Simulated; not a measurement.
# Cs2Ag2Cl4, r2SCAN: a self-consistent calculation at fixed positions

Program: an electronic-structure code (development build), plane waves with its own PAW datasets. The cell is a known structure type with other elements put in, at an estimated volume. It was generated, and needn't be a real material.

## Input

Lengths are in Å, energies in eV and positions fractional. Keys for the starting density, mixing and convergence are left out.

```yaml
crystal:
  lattice:
    - [0.0, 4.52123, 0.0]
    - [9.829406, -2.260615, 0.0]
    - [0.0, 0.0, -5.876602]
  atoms:
    - { symbol: Cs, position: [0.583, 0.166, 0.75] }
    - { symbol: Cs, position: [0.417, 0.834, 0.25] }
    - { symbol: Ag, position: [0.2, 0.4, 0.25] }
    - { symbol: Ag, position: [0.8, 0.6, 0.75] }
    - { symbol: Cl, position: [0.929, 0.858, 0.75] }
    - { symbol: Cl, position: [0.071, 0.142, 0.25] }
    - { symbol: Cl, position: [0.22, 0.44, 0.75] }
    - { symbol: Cl, position: [0.78, 0.56, 0.25] }
kpoints:
  mp_grid: { grid: [4, 2, 3], shift: [0.0, 0.0, 0.5] }
magnetization:
  spin_polarized: false
scf:
  occupations: { method: fermi_dirac }
  lower_state_search: "off"
hamiltonian:
  pseudopotentials: { kind: paw }
  xc: r2scan
basis:
  ecutwfc: 500
```

## Result

- Free energy: -30925.4121 eV per cell, -3865.6765 eV per atom (its zero depends on the PAW datasets)
- Energy extrapolated to zero smearing: -30925.4121 eV per cell
- Valence electrons: 84
- k-points at the start of the run: 12
- Spin: not polarised

Electrons near each atom are the smooth valence density's integral over a sphere (radii in Å: Cs 1.40, Ag 1.40, Cl 1.28). The spheres may overlap, only waves up to 11 Å⁻¹ are summed, and the values aren't ionic charges.

| Atom | Electrons |
|---|---|
| Cs 1 | 6.67 |
| Cs 2 | 6.67 |
| Ag 3 | 17.85 |
| Ag 4 | 17.85 |
| Cl 5 | 6.21 |
| Cl 6 | 6.21 |
| Cl 7 | 6.19 |
| Cl 8 | 6.19 |

Long-wave Fourier components of the smooth valence density, as its integral over the cell times exp(-iG·r), in electrons:

| h k l | d, Å | Re | Im |
|---|---|---|---|
| 0 1 0 | 9.829 | -25.4 | 0.00 |
| 0 1 1 | 5.044 | -13.7 | 0.00 |
| 0 1 -1 | 5.044 | 13.7 | 0.00 |
| 0 2 0 | 4.915 | 10.0 | 0.00 |
| 1 0 0 | 4.406 | 12.0 | 0.00 |
| 1 -1 0 | 4.406 | 12.0 | 0.00 |
| 0 2 1 | 3.770 | 19.7 | 0.00 |
| 0 2 -1 | 3.770 | -19.7 | 0.00 |
| 1 1 0 | 3.721 | -26.1 | 0.00 |
| 1 -2 0 | 3.721 | -26.1 | 0.00 |
| 1 0 1 | 3.525 | -25.8 | 0.00 |
| 1 0 -1 | 3.525 | 25.8 | 0.00 |
| 1 -1 1 | 3.525 | 25.8 | 0.00 |
| 1 -1 -1 | 3.525 | -25.8 | 0.00 |

This state isn't known to be the ground state.
